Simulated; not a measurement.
# CuSb, a composed functional: a self-consistent calculation at fixed positions

Program: an electronic-structure code (development build), plane waves with its own PAW datasets. The cell is a known structure type with other elements put in, at an estimated volume. It was generated, and needn't be a real material.

## Input

Lengths are in Å, energies in eV and positions fractional. Keys for the starting density, mixing and convergence are left out.

```yaml
crystal:
  lattice:
    - [0.0, 2.752676, 2.752676]
    - [2.752676, 0.0, 2.752676]
    - [2.752676, 2.752676, 0.0]
  atoms:
    - { symbol: Cu, position: [0.5, 0.5, 0.5] }
    - { symbol: Sb, position: [0.0, 0.0, 0.0] }
kpoints:
  mp_grid: { grid: [6, 6, 6], shift: [0.0, 0.0, 0.0] }
magnetization:
  spin_polarized: false
scf:
  occupations: { method: fermi_dirac, width: 0.011 }
  lower_state_search: "off"
hamiltonian:
  pseudopotentials: { kind: paw }
  xc: { exchange: pbe, correlation: lda }
basis:
  ecutwfc: 420
```

## Result

- Free energy: -13199.2175 eV per cell, -6599.6088 eV per atom (its zero depends on the PAW datasets)
- Energy extrapolated to zero smearing: -13199.2166 eV per cell
- Valence electrons: 34
- k-points at the start of the run: 16
- Spin: not polarised

Electrons near each atom are the smooth valence density's integral over a sphere (radii in Å: Cu 1.40, Sb 1.40). The spheres may overlap, only waves up to 11 Å⁻¹ are summed, and the values aren't ionic charges.

| Atom | Electrons |
|---|---|
| Cu 1 | 18.50 |
| Sb 2 | 13.07 |

Long-wave Fourier components of the smooth valence density, as its integral over the cell times exp(-iG·r), in electrons:

| h k l | d, Å | Re | Im |
|---|---|---|---|
| 0 0 1 | 3.179 | -5.66 | 0.00 |
| 0 1 0 | 3.179 | -5.66 | 0.00 |
| 1 0 0 | 3.179 | -5.66 | 0.00 |
| 1 1 1 | 3.179 | -5.66 | 0.00 |
| 0 1 1 | 2.753 | 22.2 | 0.00 |
| 1 0 1 | 2.753 | 22.2 | 0.00 |
| 1 1 0 | 2.753 | 22.2 | 0.00 |
| 0 1 -1 | 1.946 | 16.8 | 0.00 |
| 1 0 -1 | 1.946 | 16.8 | 0.00 |
| 1 1 2 | 1.946 | 16.8 | 0.00 |
| 1 2 1 | 1.946 | 16.8 | 0.00 |
| 1 -1 0 | 1.946 | 16.8 | 0.00 |
| 2 1 1 | 1.946 | 16.8 | 0.00 |
| 0 1 2 | 1.660 | -5.05 | 0.00 |

This state isn't known to be the ground state.
